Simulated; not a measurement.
# Cu8Er8, PBE: a self-consistent calculation at fixed positions

Program: an electronic-structure code (development build), plane waves with its own PAW datasets. The cell is disordered. It was generated, and needn't be a real material.

## Input

Lengths are in Å, energies in eV and positions fractional. Keys for the starting density, mixing and convergence are left out.

```yaml
crystal:
  lattice:
    - [5.665815, -1.649148, -0.374827]
    - [0.550129, 8.355818, 1.321947]
    - [0.225529, 0.412915, 7.342571]
  atoms:
    - { symbol: Cu, position: [0.567626, 0.618324, 0.973763] }
    - { symbol: Cu, position: [0.959996, 0.561101, 0.041282] }
    - { symbol: Cu, position: [0.141235, 0.12837, 0.004402] }
    - { symbol: Cu, position: [0.838519, 0.223375, 0.740149] }
    - { symbol: Cu, position: [0.096011, 0.72742, 0.288622] }
    - { symbol: Cu, position: [0.248787, 0.959004, 0.484534] }
    - { symbol: Cu, position: [0.398542, 0.218573, 0.593716] }
    - { symbol: Cu, position: [0.926535, 0.848537, 0.99517] }
    - { symbol: Er, position: [0.440763, 0.548366, 0.61983] }
    - { symbol: Er, position: [0.884314, 0.094373, 0.324064] }
    - { symbol: Er, position: [0.502996, 0.898337, 0.099849] }
    - { symbol: Er, position: [0.601756, 0.288373, 0.024756] }
    - { symbol: Er, position: [0.978086, 0.658825, 0.661976] }
    - { symbol: Er, position: [0.278213, 0.413325, 0.26056] }
    - { symbol: Er, position: [0.635725, 0.903442, 0.692951] }
    - { symbol: Er, position: [0.785148, 0.42222, 0.394535] }
kpoints:
  mp_grid: { grid: [3, 3, 3], shift: [0.5, 0.5, 0.0] }
magnetization:
  spin_polarized: false
scf:
  occupations: { method: fermi_dirac }
  lower_state_search: "off"
hamiltonian:
  pseudopotentials: { kind: paw }
  xc: pbe
basis:
  ecutwfc: 420
```

## Result

- Free energy: -149685.6739 eV per cell, -9355.3546 eV per atom (its zero depends on the PAW datasets)
- Energy extrapolated to zero smearing: -149683.5764 eV per cell
- Valence electrons: 328
- k-points at the start of the run: 14
- Spin: not polarised

Electrons near each atom are the smooth valence density's integral over a sphere (radii in Å: Cu 1.40, Er 1.40). The spheres may overlap, only waves up to 11 Å⁻¹ are summed, and the values aren't ionic charges.

| Atom | Electrons |
|---|---|
| Cu 1 | 18.63 |
| Cu 2 | 18.64 |
| Cu 3 | 18.36 |
| Cu 4 | 18.33 |
| Cu 5 | 18.54 |
| Cu 6 | 18.45 |
| Cu 7 | 18.41 |
| Cu 8 | 18.56 |
| Er 9 | 20.12 |
| Er 10 | 20.14 |
| Er 11 | 20.04 |
| Er 12 | 20.14 |
| Er 13 | 20.12 |
| Er 14 | 20.20 |
| Er 15 | 20.16 |
| Er 16 | 20.22 |

Long-wave Fourier components of the smooth valence density, as the integral over the cell of the density times exp(-iG·r), in electrons:

| h k l | d, Å | Re | Im |
|---|---|---|---|
| 0 1 0 | 8.085 | -6.38 | 3.32 |
| 0 0 1 | 7.189 | 10.5 | -8.52 |
| 0 1 1 | 6.029 | -3.12 | 18.7 |
| 1 0 0 | 5.764 | 6.65 | 17.3 |
| 1 -1 0 | 5.266 | 0.79 | -22.5 |
| 0 1 -1 | 4.892 | 7.60 | 7.96 |
| 1 -1 -1 | 4.556 | 24.0 | -4.80 |
| 1 0 -1 | 4.502 | 27.8 | 47.7 |
| 1 0 1 | 4.492 | -21.7 | -1.03 |
| 1 1 0 | 4.275 | 9.38 | 11.9 |
| 0 2 0 | 4.043 | 1.75 | -8.11 |
| 1 -1 1 | 3.995 | 12.5 | 16.9 |
| 0 2 1 | 3.885 | 8.70 | -27.0 |
| 1 1 1 | 3.862 | -12.3 | -17.2 |

This state isn't known to be the ground state. Spin polarisation was switched off, and a magnetic state may lie much lower.
